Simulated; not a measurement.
# CH4, r2SCAN: a self-consistent calculation at fixed positions

Program: an electronic-structure code (development build), plane waves with its own PAW datasets. The system is an isolated atom, molecule or cluster in a periodic box.

## Input

Lengths are in Å, energies in eV and positions fractional. Keys for the starting density, mixing and convergence are left out.

```yaml
crystal:
  lattice:
    - [9.74516, 0.0, 0.0]
    - [0.0, 9.943411, 0.0]
    - [0.0, 0.0, 9.947536]
  atoms:
    - { symbol: C, position: [0.490412886, 0.497329197, 0.511814997] }
    - { symbol: H, position: [0.574586107, 0.518635009, 0.474983548] }
    - { symbol: H, position: [0.488316822, 0.416932001, 0.583240896] }
    - { symbol: H, position: [0.43550898, 0.583067999, 0.542144565] }
    - { symbol: H, position: [0.425413893, 0.466392201, 0.416759104] }
kpoints:
  mp_grid: { grid: [1, 1, 1], shift: [0.0, 0.0, 0.0] }
magnetization:
  spin_polarized: false
scf:
  occupations: { method: fermi_dirac }
  lower_state_search: "off"
hamiltonian:
  pseudopotentials: { kind: paw }
  xc: r2scan
basis:
  ecutwfc: 500
```

## Result

- Free energy: -315.8416 eV per cell, -63.1683 eV per atom (its zero depends on the PAW datasets)
- Energy extrapolated to zero smearing: -315.8416 eV per cell
- Valence electrons: 8
- k-points at the start of the run: 1
- Spin: not polarised

Electrons near each atom are the smooth valence density's integral over a sphere (radii in Å: C 1.06, H 0.66). The spheres may overlap, only waves up to 11 Å⁻¹ are summed, and the values aren't ionic charges.

| Atom | Electrons |
|---|---|
| C 1 | 4.77 |
| H 2 | 1.12 |
| H 3 | 0.90 |
| H 4 | 0.93 |
| H 5 | 0.78 |

Long-wave Fourier components of the smooth valence density, as its integral over the cell times exp(-iG·r), in electrons:

| h k l | d, Å | Re | Im |
|---|---|---|---|
| 0 0 1 | 9.947 | -7.36 | 0.39 |
| 0 1 0 | 9.943 | -7.38 | -0.16 |
| 1 0 0 | 9.745 | -7.36 | -0.68 |
| 0 1 1 | 7.032 | 6.82 | -0.21 |
| 0 1 -1 | 7.032 | 6.79 | 0.39 |
| 1 0 1 | 6.961 | 6.77 | 0.17 |
| 1 0 -1 | 6.961 | 6.78 | 0.99 |
| 1 1 0 | 6.960 | 6.80 | 0.76 |
| 1 -1 0 | 6.960 | 6.80 | 0.42 |
| 1 1 1 | 5.703 | -6.30 | -0.22 |
| 1 1 -1 | 5.703 | -6.26 | -1.00 |
| 1 -1 1 | 5.703 | -6.22 | -0.15 |
| 1 -1 -1 | 5.703 | -6.31 | -0.65 |
| 0 0 2 | 4.974 | 5.73 | -0.66 |

This state isn't known to be the ground state.
